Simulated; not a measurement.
# U2O4, r2SCAN: a self-consistent calculation at fixed positions

Program: an electronic-structure code (development build), plane waves with its own PAW datasets. The cell is a known structure type with other elements put in, at an estimated volume. It was generated, and needn't be a real material.

## Input

Lengths are in Å, energies in eV and positions fractional. Keys for the starting density, mixing and convergence are left out.

```yaml
crystal:
  lattice:
    - [2.75905842, 2.75905842, 0.0]
    - [-2.75905842, 2.75905842, 0.0]
    - [0.0, 0.0, 5.51811685]
  atoms:
    - { symbol: U, position: [0.0, 0.0, 0.0], spin: 2.0 }
    - { symbol: U, position: [0.5, 0.5, 0.5], spin: 2.0 }
    - { symbol: O, position: [0.5, 0.0, 0.25] }
    - { symbol: O, position: [0.0, 0.5, 0.75] }
    - { symbol: O, position: [0.5, 0.0, 0.75] }
    - { symbol: O, position: [0.0, 0.5, 0.25] }
kpoints:
  mp_grid: { grid: [5, 5, 3], shift: [0.5, 0.5, 0.5] }
magnetization:
  spin_polarized: true
scf:
  occupations: { method: gaussian, width: 0.0538 }
hamiltonian:
  pseudopotentials: { kind: paw }
  xc: r2scan
basis:
  ecutwfc: 500
```

## Result

- Free energy: -30484.0643 eV per cell, -5080.6774 eV per atom (its zero depends on the PAW datasets)
- Energy extrapolated to zero smearing: -30484.0643 eV per cell
- Valence electrons: 52
- k-points at the start of the run: 38 (the crystal's symmetry wasn't imposed)
- Spin: collinear
- Total spin moment of the cell: about 4.0 μB

Electrons near each atom are the smooth valence density's integral over a sphere (radii in Å: U 1.40, O 0.95). The spheres may overlap, only waves up to 11 Å⁻¹ are summed, and the values aren't ionic charges. The spin moments are the program's own, from other spheres that don't overlap.

| Atom | Electrons | Spin moment, μB |
|---|---|---|
| U 1 | 10.85 | 1.75 |
| U 2 | 10.85 | 1.75 |
| O 3 | 5.75 | -0.03 |
| O 4 | 5.75 | -0.03 |
| O 5 | 5.75 | -0.03 |
| O 6 | 5.75 | -0.03 |

Long-wave Fourier components of the smooth valence density, as the integral over the cell of the density times exp(-iG·r), in electrons:

| h k l | d, Å | Re | Im |
|---|---|---|---|
| 0 1 1 | 3.186 | 12.1 | 0.00 |
| 0 1 -1 | 3.186 | 12.1 | 0.00 |
| 1 0 1 | 3.186 | 12.1 | 0.00 |
| 1 0 -1 | 3.186 | 12.1 | 0.00 |
| 0 0 2 | 2.759 | -7.78 | 0.00 |
| 1 1 0 | 2.759 | -7.70 | 0.00 |
| 1 -1 0 | 2.759 | -7.70 | 0.00 |
| 1 1 1 | 2.468 | 0.06 | 0.00 |
| 1 1 -1 | 2.468 | -0.06 | 0.00 |
| 1 -1 1 | 2.468 | 0.06 | 0.00 |
| 1 -1 -1 | 2.468 | -0.06 | 0.00 |
| 1 0 2 | 2.253 | 0.06 | 0.00 |
| 1 0 -2 | 2.253 | -0.06 | 0.00 |
| 1 1 2 | 1.951 | 15.6 | 0.00 |

This state isn't known to be the ground state. An open f shell has many self-consistent states, and a run often ends in a higher one.
